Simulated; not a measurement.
# Ti2Ni4O8, PBE +U: a self-consistent calculation at fixed positions

Program: an electronic-structure code (development build), plane waves with its own PAW datasets. The cell is a known structure type with other elements put in, at an estimated volume. It was generated, and needn't be a real material.

## Input

Lengths are in Å, energies in eV and positions fractional. Keys for the starting density, mixing and convergence are left out.

```yaml
crystal:
  lattice:
    - [0.0, 3.86899389, 3.86899389]
    - [3.86899389, 0.0, 3.86899389]
    - [3.86899389, 3.86899389, 0.0]
  atoms:
    - { symbol: Ti, position: [0.125, 0.125, 0.125], spin: 1.0 }
    - { symbol: Ti, position: [0.875, 0.875, 0.875], spin: 1.0 }
    - { symbol: Ni, position: [0.5, 0.5, 0.5], spin: 2.0 }
    - { symbol: Ni, position: [0.0, 0.5, 0.5], spin: 2.0 }
    - { symbol: Ni, position: [0.5, 0.5, 0.0], spin: 2.0 }
    - { symbol: Ni, position: [0.5, 0.0, 0.5], spin: 2.0 }
    - { symbol: O, position: [0.2646, 0.2646, 0.2646] }
    - { symbol: O, position: [0.2938, 0.7354, 0.7354] }
    - { symbol: O, position: [0.2646, 0.2646, 0.7062] }
    - { symbol: O, position: [0.7354, 0.2938, 0.7354] }
    - { symbol: O, position: [0.7062, 0.2646, 0.2646] }
    - { symbol: O, position: [0.7354, 0.7354, 0.7354] }
    - { symbol: O, position: [0.2646, 0.7062, 0.2646] }
    - { symbol: O, position: [0.7354, 0.7354, 0.2938] }
kpoints:
  mp_grid: { grid: [4, 4, 4], shift: [0.0, 0.0, 0.0] }
magnetization:
  spin_polarized: true
scf:
  occupations: { method: fermi_dirac, width: 0.0849 }
hamiltonian:
  pseudopotentials: { kind: paw }
  xc: pbe
  hubbard:
    projectors: all-electron-ortho-atomic
    sites:
      - { species: Ni, l: d, u: 4.43, j: 0.44 }
      - { species: Ti, l: d, u: 2.48, j: 0.9 }
basis:
  ecutwfc: 420
```

## Result

- Free energy: -32885.7008 eV per cell, -2348.9786 eV per atom (its zero depends on the PAW datasets)
- Energy extrapolated to zero smearing: -32885.7007 eV per cell
- Valence electrons: 144
- k-points at the start of the run: 8
- Spin: collinear
- Total spin moment of the cell: about 8.0 μB

Electrons near each atom are the smooth valence density's integral over a sphere (radii in Å: Ti 1.40, Ni 1.38, O 0.95). The spheres may overlap, only waves up to 11 Å⁻¹ are summed, and the values aren't ionic charges. The spin moments are the program's own, from other spheres that don't overlap.

| Atom | Electrons | Spin moment, μB |
|---|---|---|
| Ti 1 | 12.12 | 0.29 |
| Ti 2 | 12.12 | 0.29 |
| Ni 3 | 19.90 | 1.45 |
| Ni 4 | 19.90 | 1.45 |
| Ni 5 | 19.90 | 1.45 |
| Ni 6 | 19.90 | 1.45 |
| O 7 | 5.95 | 0.09 |
| O 8 | 5.95 | 0.09 |
| O 9 | 5.95 | 0.09 |
| O 10 | 5.95 | 0.09 |
| O 11 | 5.95 | 0.09 |
| O 12 | 5.95 | 0.09 |
| O 13 | 5.95 | 0.09 |
| O 14 | 5.95 | 0.09 |

Long-wave Fourier components of the smooth valence density, as its integral over the cell times exp(-iG·r), in electrons:

| h k l | d, Å | Re | Im |
|---|---|---|---|
| 0 0 1 | 4.468 | -23.9 | 0.00 |
| 0 1 0 | 4.468 | -23.9 | 0.00 |
| 1 0 0 | 4.468 | -23.9 | 0.00 |
| 1 1 1 | 4.468 | 23.9 | 0.00 |
| 0 1 -1 | 2.736 | 14.5 | 0.00 |
| 1 0 -1 | 2.736 | 14.5 | 0.00 |
| 1 1 2 | 2.736 | -14.5 | 0.00 |
| 1 -1 0 | 2.736 | 14.5 | 0.00 |
| 1 2 1 | 2.736 | -14.5 | 0.00 |
| 2 1 1 | 2.736 | -14.5 | 0.00 |
| 0 1 2 | 2.333 | -30.4 | 0.00 |
| 0 2 1 | 2.333 | -30.4 | 0.00 |
| 1 0 2 | 2.333 | -30.4 | 0.00 |
| 1 1 -1 | 2.333 | 30.4 | 0.00 |

This state isn't known to be the ground state.
